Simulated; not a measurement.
# Ga4O6, HSE06: a self-consistent calculation at fixed positions

Program: an electronic-structure code (development build), plane waves with its own PAW datasets. The cell is strained, with displaced atoms. It was generated, and needn't be a real material.

## Input

Lengths are in Å, energies in eV and positions fractional. Keys for the starting density, mixing and convergence are left out.

```yaml
crystal:
  lattice:
    - [2.411359, 4.234879, -0.016824]
    - [-2.392505, 4.223994, 0.021395]
    - [-2.433136, 1.406738, 4.331371]
  atoms:
    - { symbol: Ga, position: [0.378756, 0.269252, 0.075957] }
    - { symbol: Ga, position: [0.142604, 0.701726, 0.436581] }
    - { symbol: Ga, position: [0.652094, 0.698623, 0.941238] }
    - { symbol: Ga, position: [0.840053, 0.304928, 0.546528] }
    - { symbol: O, position: [0.5553, 0.200434, 0.726072] }
    - { symbol: O, position: [0.276182, 0.76874, 0.765779] }
    - { symbol: O, position: [0.947059, 0.50521, 0.743842] }
    - { symbol: O, position: [0.475056, 0.771748, 0.268666] }
    - { symbol: O, position: [0.740612, 0.202056, 0.24266] }
    - { symbol: O, position: [0.052279, 0.50897, 0.241907] }
kpoints:
  mp_grid: { grid: [3, 3, 3], shift: [0, 0, 0] }
magnetization:
  spin_polarized: false
scf:
  occupations: { method: fermi_dirac }
hamiltonian:
  pseudopotentials: { kind: paw }
  xc: hse06
basis:
  ecutwfc: 420
```

## Result

The hybrid ran on the mesh above. Its free energy and density were then corrected to a 5×5×4 mesh, by adding the change that a PBE run showed between the two meshes.

- Free energy: -18539.5679 eV per cell, -1853.9568 eV per atom (its zero depends on the PAW datasets)
- Valence electrons: 88
- k-points at the start of the run: 14
- Spin: not polarised

Electrons near each atom are the smooth valence density's integral over a sphere (radii in Å: Ga 1.40, O 0.95). The spheres may overlap, only waves up to 11 Å⁻¹ are summed, and the values aren't ionic charges.

| Atom | Electrons |
|---|---|
| Ga 1 | 13.47 |
| Ga 2 | 13.44 |
| Ga 3 | 13.58 |
| Ga 4 | 13.68 |
| O 5 | 5.92 |
| O 6 | 5.89 |
| O 7 | 5.90 |
| O 8 | 5.96 |
| O 9 | 5.97 |
| O 10 | 5.92 |

Long-wave Fourier components of the smooth valence density, as its integral over the cell times exp(-iG·r), in electrons:

| h k l | d, Å | Re | Im |
|---|---|---|---|
| 0 0 1 | 4.311 | -1.20 | -2.04 |
| 1 1 0 | 4.019 | 0.18 | 1.16 |
| 0 1 1 | 3.985 | 0.18 | 0.21 |
| 1 0 0 | 3.966 | -2.76 | 2.97 |
| 1 1 1 | 3.541 | -12.2 | -0.28 |
| 1 0 -1 | 3.535 | -13.7 | -0.06 |
| 0 1 0 | 3.481 | -16.0 | 0.54 |
| 0 1 2 | 2.573 | -27.0 | -1.29 |
| 1 1 -1 | 2.567 | -24.8 | -0.66 |
| 1 0 1 | 2.542 | -23.8 | 0.11 |
| 2 1 0 | 2.436 | 20.4 | 0.46 |
| 1 2 1 | 2.427 | 20.5 | 1.05 |
| 1 -1 -1 | 2.402 | 21.7 | -0.54 |
| 1 0 -2 | 2.213 | 0.19 | -0.16 |

This state isn't known to be the ground state.
